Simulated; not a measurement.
# CdN2Br2, PBE: a self-consistent calculation at fixed positions

Program: an electronic-structure code (development build), plane waves with its own PAW datasets. The cell matches entry 9008056 of the Crystallography Open Database, at 1.009 times its volume per atom.

## Input

Lengths are in Å, energies in eV and positions fractional. Keys for the starting density, mixing and convergence are left out.

```yaml
crystal:
  lattice:
    - [4.288071, 4.288071, 0.0]
    - [4.288071, -4.288071, 0.0]
    - [0.0, 0.0, -4.142627]
  atoms:
    - { symbol: Cd, position: [0.0, 0.0, 0.0] }
    - { symbol: "N", position: [0.25, 0.75, 0.0] }
    - { symbol: "N", position: [0.75, 0.25, 0.0] }
    - { symbol: Br, position: [0.233, 0.233, 0.5] }
    - { symbol: Br, position: [0.767, 0.767, 0.5] }
kpoints:
  mp_grid: { grid: [3, 3, 4], shift: [0.5, 0.5, 0.0] }
magnetization:
  spin_polarized: false
scf:
  occupations: { method: cold, width: 0.1645 }
  lower_state_search: "off"
hamiltonian:
  pseudopotentials: { kind: paw }
  xc: pbe
basis:
  ecutwfc: 420
```

## Result

- Free energy: -14577.3288 eV per cell, -2915.4658 eV per atom (its zero depends on the PAW datasets)
- Energy extrapolated to zero smearing: -14577.3036 eV per cell
- Valence electrons: 44
- k-points at the start of the run: 12
- Spin: not polarised

Electrons near each atom are the smooth valence density's integral over a sphere (radii in Å: Cd 1.40, N 1.02, Br 1.40). The spheres may overlap, only waves up to 11 Å⁻¹ are summed, and the values aren't ionic charges.

| Atom | Electrons |
|---|---|
| Cd 1 | 18.75 |
| N 2 | 4.16 |
| N 3 | 4.16 |
| Br 4 | 5.85 |
| Br 5 | 5.85 |

Long-wave Fourier components of the smooth valence density, as its integral over the cell times exp(-iG·r), in electrons:

| h k l | d, Å | Re | Im |
|---|---|---|---|
| 0 1 0 | 6.064 | 18.9 | 0.00 |
| 1 0 0 | 6.064 | 18.9 | 0.00 |
| 1 1 0 | 4.288 | 15.3 | 0.00 |
| 1 -1 0 | 4.288 | 16.9 | 0.00 |
| 0 0 1 | 4.143 | 15.0 | 0.00 |
| 0 1 1 | 3.421 | 13.7 | 0.00 |
| 0 1 -1 | 3.421 | 13.7 | 0.00 |
| 1 0 1 | 3.421 | 13.7 | 0.00 |
| 1 0 -1 | 3.421 | 13.7 | 0.00 |
| 0 2 0 | 3.032 | 1.60 | 0.00 |
| 2 0 0 | 3.032 | 1.60 | 0.00 |
| 1 1 1 | 2.979 | 25.1 | 0.00 |
| 1 1 -1 | 2.979 | 25.1 | 0.00 |
| 1 -1 1 | 2.979 | 1.54 | 0.00 |

This state isn't known to be the ground state.
